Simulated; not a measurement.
# MoO6CoSr2, PBE: a self-consistent calculation at fixed positions

Program: an electronic-structure code (development build), plane waves with its own PAW datasets. The cell is strained, with displaced atoms. It was generated, and needn't be a real material.

## Input

Lengths are in Å, energies in eV and positions fractional. Keys for the starting density, mixing and convergence are left out.

```yaml
crystal:
  lattice:
    - [-0.032559, 3.844703, 3.892527]
    - [3.820529, -0.071305, 3.931274]
    - [3.779325, 3.842246, -0.030101]
  atoms:
    - { symbol: Mo, position: [0.989407, 0.000543, 0.996638] }
    - { symbol: O, position: [0.743388, 0.263921, 0.237662] }
    - { symbol: O, position: [0.259503, 0.736149, 0.241639] }
    - { symbol: O, position: [0.262768, 0.717265, 0.753983] }
    - { symbol: O, position: [0.749028, 0.258839, 0.742805] }
    - { symbol: O, position: [0.247805, 0.258477, 0.741705] }
    - { symbol: O, position: [0.724007, 0.756213, 0.236761] }
    - { symbol: Co, position: [0.514863, 0.502558, 0.506576] }
    - { symbol: Sr, position: [0.228071, 0.258991, 0.262677] }
    - { symbol: Sr, position: [0.7187, 0.786689, 0.738169] }
kpoints:
  mp_grid: { grid: [4, 4, 4], shift: [0.0, 0.5, 0.5] }
magnetization:
  spin_polarized: false
scf:
  occupations: { method: gaussian, width: 0.2771 }
  lower_state_search: "off"
hamiltonian:
  pseudopotentials: { kind: paw }
  xc: pbe
basis:
  ecutwfc: 420
```

## Result

- Free energy: -20581.4317 eV per cell, -2058.1432 eV per atom (its zero depends on the PAW datasets)
- Energy extrapolated to zero smearing: -20581.3363 eV per cell
- Valence electrons: 87
- k-points at the start of the run: 32
- Spin: not polarised

Electrons near each atom are the smooth valence density's integral over a sphere (radii in Å: Mo 1.40, O 0.95, Co 1.39, Sr 1.40). The spheres may overlap, only waves up to 11 Å⁻¹ are summed, and the values aren't ionic charges.

| Atom | Electrons |
|---|---|
| Mo 1 | 13.37 |
| O 2 | 5.73 |
| O 3 | 5.69 |
| O 4 | 5.76 |
| O 5 | 5.78 |
| O 6 | 5.69 |
| O 7 | 5.74 |
| Co 8 | 18.16 |
| Sr 9 | 8.07 |
| Sr 10 | 8.09 |

Long-wave Fourier components of the smooth valence density, as the integral over the cell of the density times exp(-iG·r), in electrons:

| h k l | d, Å | Re | Im |
|---|---|---|---|
| 0 1 0 | 4.531 | -5.49 | -0.06 |
| 1 0 0 | 4.472 | -6.42 | 1.85 |
| 0 0 1 | 4.466 | -4.54 | 0.84 |
| 1 1 1 | 4.421 | -4.85 | 2.84 |
| 1 1 0 | 3.926 | 21.3 | -1.36 |
| 1 0 1 | 3.878 | 21.2 | -1.59 |
| 0 1 1 | 3.816 | 21.4 | 1.14 |
| 0 1 -1 | 2.784 | 18.5 | 0.50 |
| 1 -1 0 | 2.746 | 18.2 | 4.24 |
| 1 2 1 | 2.739 | 18.4 | -3.58 |
| 2 1 1 | 2.735 | 18.1 | -1.67 |
| 1 0 -1 | 2.734 | 18.3 | 0.66 |
| 1 1 2 | 2.694 | 17.8 | -1.44 |
| 1 2 0 | 2.376 | -7.92 | 1.65 |

This state isn't known to be the ground state. Spin polarisation was switched off, and a magnetic state may lie much lower.
